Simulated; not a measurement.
# Cu2Te3Ga2, r2SCAN: a self-consistent calculation at fixed positions

Program: an electronic-structure code (development build), plane waves with its own PAW datasets. The cell is a crystal's, with a point defect. It was generated, and needn't be a real material.

## Input

Lengths are in Å, energies in eV and positions fractional. Keys for the starting density, mixing and convergence are left out.

```yaml
crystal:
  lattice:
    - [0.062863, 5.967174, 0.077446]
    - [5.887431, 0.062863, 0.021708]
    - [2.953581, 2.938076, -5.852264]
  atoms:
    - { symbol: Cu, position: [0.026514, 0.013622, 0.97065] }
    - { symbol: Cu, position: [0.740265, 0.297626, 0.491866] }
    - { symbol: Te, position: [0.388697, 0.419389, 0.735796] }
    - { symbol: Te, position: [0.874509, 0.869179, 0.762264] }
    - { symbol: Te, position: [0.101207, 0.635603, 0.251339] }
    - { symbol: Ga, position: [0.512924, 0.539935, 0.997451] }
    - { symbol: Ga, position: [0.194959, 0.729267, 0.52933] }
kpoints:
  mp_grid: { grid: [4, 4, 3], shift: [0.5, 0.5, 0.5] }
magnetization:
  spin_polarized: false
scf:
  occupations: { method: methfessel_paxton, width: 0.0302 }
  lower_state_search: "off"
hamiltonian:
  pseudopotentials: { kind: paw }
  xc: r2scan
basis:
  ecutwfc: 500
```

## Result

- Free energy: -41825.5222 eV per cell, -5975.0746 eV per atom (its zero depends on the PAW datasets)
- Energy extrapolated to zero smearing: -41825.5223 eV per cell
- Valence electrons: 112
- k-points at the start of the run: 24
- Spin: not polarised

Electrons near each atom are the smooth valence density's integral over a sphere (radii in Å: Cu 1.40, Te 1.40, Ga 1.40). The spheres may overlap, only waves up to 11 Å⁻¹ are summed, and the values aren't ionic charges.

| Atom | Electrons |
|---|---|
| Cu 1 | 18.48 |
| Cu 2 | 18.47 |
| Te 3 | 14.31 |
| Te 4 | 14.37 |
| Te 5 | 14.32 |
| Ga 6 | 12.09 |
| Ga 7 | 12.25 |

Long-wave Fourier components of the smooth valence density, as its integral over the cell times exp(-iG·r), in electrons:

| h k l | d, Å | Re | Im |
|---|---|---|---|
| 0 0 1 | 5.900 | -0.34 | 18.0 |
| 1 0 0 | 5.380 | 18.4 | -2.30 |
| 0 1 0 | 5.282 | -11.5 | 9.04 |
| 1 0 1 | 5.269 | -1.02 | -14.8 |
| 0 1 1 | 5.253 | 18.2 | 17.1 |
| 1 1 1 | 4.234 | -11.3 | 0.30 |
| 1 -1 0 | 4.146 | 13.0 | -8.37 |
| 1 1 0 | 3.479 | 50.4 | 24.7 |
| 1 -1 -1 | 3.413 | 51.8 | -25.1 |
| 1 1 2 | 3.403 | 46.9 | -33.2 |
| 1 -1 1 | 3.372 | 44.3 | 39.9 |
| 1 0 -1 | 3.324 | 8.08 | -1.39 |
| 0 1 -1 | 3.281 | 9.90 | -0.14 |
| 0 1 2 | 3.260 | 10.8 | -6.88 |

This state isn't known to be the ground state.
